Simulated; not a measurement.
# F6PdZn, revPBE: a self-consistent calculation at fixed positions

Program: an electronic-structure code (development build), plane waves with its own PAW datasets. The cell matches entry 1537400 of the Crystallography Open Database, at 1.045 times its volume per atom.

## Input

Lengths are in Å, energies in eV and positions fractional. Keys for the starting density, mixing and convergence are left out.

```yaml
crystal:
  lattice:
    - [2.511357, 4.349793, 0.0]
    - [-2.511357, 4.349793, 0.0]
    - [0.0, -2.899862, 4.630364]
  atoms:
    - { symbol: F, position: [0.244, 0.624, 0.775] }
    - { symbol: F, position: [0.907, 0.244, 0.775] }
    - { symbol: F, position: [0.624, 0.907, 0.775] }
    - { symbol: F, position: [0.756, 0.376, 0.225] }
    - { symbol: F, position: [0.093, 0.756, 0.225] }
    - { symbol: F, position: [0.376, 0.093, 0.225] }
    - { symbol: Pd, position: [0.0, 0.0, 0.0] }
    - { symbol: Zn, position: [0.5, 0.5, 0.5] }
kpoints:
  mp_grid: { grid: [4, 4, 4], shift: [0.0, 0.0, 0.0] }
magnetization:
  spin_polarized: false
scf:
  occupations: { method: fermi_dirac }
  lower_state_search: "off"
hamiltonian:
  pseudopotentials: { kind: paw }
  xc: revpbe
basis:
  ecutwfc: 420
```

## Result

- Free energy: -15156.7140 eV per cell, -1894.5893 eV per atom (its zero depends on the PAW datasets)
- Energy extrapolated to zero smearing: -15156.7140 eV per cell
- Valence electrons: 72
- k-points at the start of the run: 14
- Spin: not polarised

Electrons near each atom are the smooth valence density's integral over a sphere (radii in Å: F 0.96, Pd 1.40, Zn 1.40). The spheres may overlap, only waves up to 11 Å⁻¹ are summed, and the values aren't ionic charges.

| Atom | Electrons |
|---|---|
| F 1 | 6.73 |
| F 2 | 6.73 |
| F 3 | 6.73 |
| F 4 | 6.73 |
| F 5 | 6.73 |
| F 6 | 6.73 |
| Pd 7 | 18.51 |
| Zn 8 | 11.11 |

Long-wave Fourier components of the smooth valence density, as its integral over the cell times exp(-iG·r), in electrons:

| h k l | d, Å | Re | Im |
|---|---|---|---|
| 0 0 1 | 4.630 | 10.5 | 0.00 |
| 0 1 0 | 4.151 | 6.17 | 0.00 |
| 1 0 0 | 4.151 | 6.17 | 0.00 |
| 1 1 -1 | 4.151 | 6.17 | 0.00 |
| 1 1 0 | 3.687 | 25.2 | 0.00 |
| 0 1 -1 | 3.687 | 25.2 | 0.00 |
| 1 0 -1 | 3.687 | 25.2 | 0.00 |
| 0 1 1 | 2.714 | 15.9 | 0.00 |
| 1 0 1 | 2.714 | 15.9 | 0.00 |
| 1 1 -2 | 2.714 | 15.9 | 0.00 |
| 1 2 -1 | 2.511 | 3.16 | 0.00 |
| 1 -1 0 | 2.511 | 3.16 | 0.00 |
| 2 1 -1 | 2.511 | 3.16 | 0.00 |
| 0 1 -2 | 2.341 | 1.03 | 0.00 |

This state isn't known to be the ground state.
